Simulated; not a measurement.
# Ag3Bi3S6Se, PBE: a self-consistent calculation at fixed positions

Program: an electronic-structure code (development build), plane waves with its own PAW datasets. The cell is a crystal's, with a point defect. It was generated, and needn't be a real material.

## Input

Lengths are in Å, energies in eV and positions fractional. Keys for the starting density, mixing and convergence are left out.

```yaml
crystal:
  lattice:
    - [2.02394, 3.594471, -0.039235]
    - [-2.088348, 3.631658, -0.073542]
    - [0.160664, -0.304921, 19.325869]
  atoms:
    - { symbol: Ag, position: [0.023046, 0.934098, 0.997863] }
    - { symbol: Ag, position: [0.332733, 0.333973, 0.673999] }
    - { symbol: Ag, position: [0.65839, 0.666174, 0.327529] }
    - { symbol: Bi, position: [0.984907, 0.021333, 0.503176] }
    - { symbol: Bi, position: [0.364054, 0.325846, 0.163298] }
    - { symbol: Bi, position: [0.671088, 0.710411, 0.83241] }
    - { symbol: S, position: [0.994484, 0.995346, 0.24961] }
    - { symbol: S, position: [0.995017, 0.013916, 0.747437] }
    - { symbol: S, position: [0.375427, 0.309329, 0.927306] }
    - { symbol: S, position: [0.700412, 0.684115, 0.071887] }
    - { symbol: S, position: [0.371483, 0.283121, 0.396701] }
    - { symbol: S, position: [0.624923, 0.674218, 0.594713] }
    - { symbol: Se, position: [0.962847, 0.010623, 0.886842] }
kpoints:
  mp_grid: { grid: [5, 5, 1], shift: [0.5, 0.0, 0.0] }
magnetization:
  spin_polarized: false
scf:
  occupations: { method: fermi_dirac }
  lower_state_search: "off"
hamiltonian:
  pseudopotentials: { kind: paw }
  xc: pbe
basis:
  ecutwfc: 420
```

## Result

- Free energy: -70838.6569 eV per cell, -5449.1275 eV per atom (its zero depends on the PAW datasets)
- Energy extrapolated to zero smearing: -70838.6058 eV per cell
- Valence electrons: 154
- k-points at the start of the run: 13
- Spin: not polarised

Electrons near each atom are the smooth valence density's integral over a sphere (radii in Å: Ag 1.40, Bi 1.40, S 1.32, Se 1.40). The spheres may overlap, only waves up to 11 Å⁻¹ are summed, and the values aren't ionic charges.

| Atom | Electrons |
|---|---|
| Ag 1 | 18.33 |
| Ag 2 | 17.88 |
| Ag 3 | 17.91 |
| Bi 4 | 12.52 |
| Bi 5 | 12.57 |
| Bi 6 | 13.00 |
| S 7 | 5.19 |
| S 8 | 5.27 |
| S 9 | 5.53 |
| S 10 | 5.23 |
| S 11 | 5.14 |
| S 12 | 5.15 |
| Se 13 | 15.91 |

Long-wave Fourier components of the smooth valence density, as its integral over the cell times exp(-iG·r), in electrons:

| h k l | d, Å | Re | Im |
|---|---|---|---|
| 0 0 1 | 19.317 | 14.5 | 10.9 |
| 0 0 2 | 9.658 | -0.67 | 14.9 |
| 0 0 3 | 6.439 | 11.0 | 12.3 |
| 0 0 4 | 4.829 | -9.17 | 3.03 |
| 0 0 5 | 3.863 | -14.6 | -1.08 |
| 1 1 0 | 3.611 | 11.0 | 7.74 |
| 0 1 0 | 3.600 | 15.3 | 3.96 |
| 1 1 -1 | 3.570 | 22.2 | 2.75 |
| 0 1 -1 | 3.558 | 8.81 | -2.83 |
| 1 0 0 | 3.546 | 8.21 | 3.40 |
| 1 1 1 | 3.530 | 4.25 | 13.9 |
| 0 1 1 | 3.521 | 22.3 | 15.7 |
| 1 0 -1 | 3.489 | 9.49 | -8.82 |
| 1 0 1 | 3.487 | 21.9 | 9.69 |

This state isn't known to be the ground state.
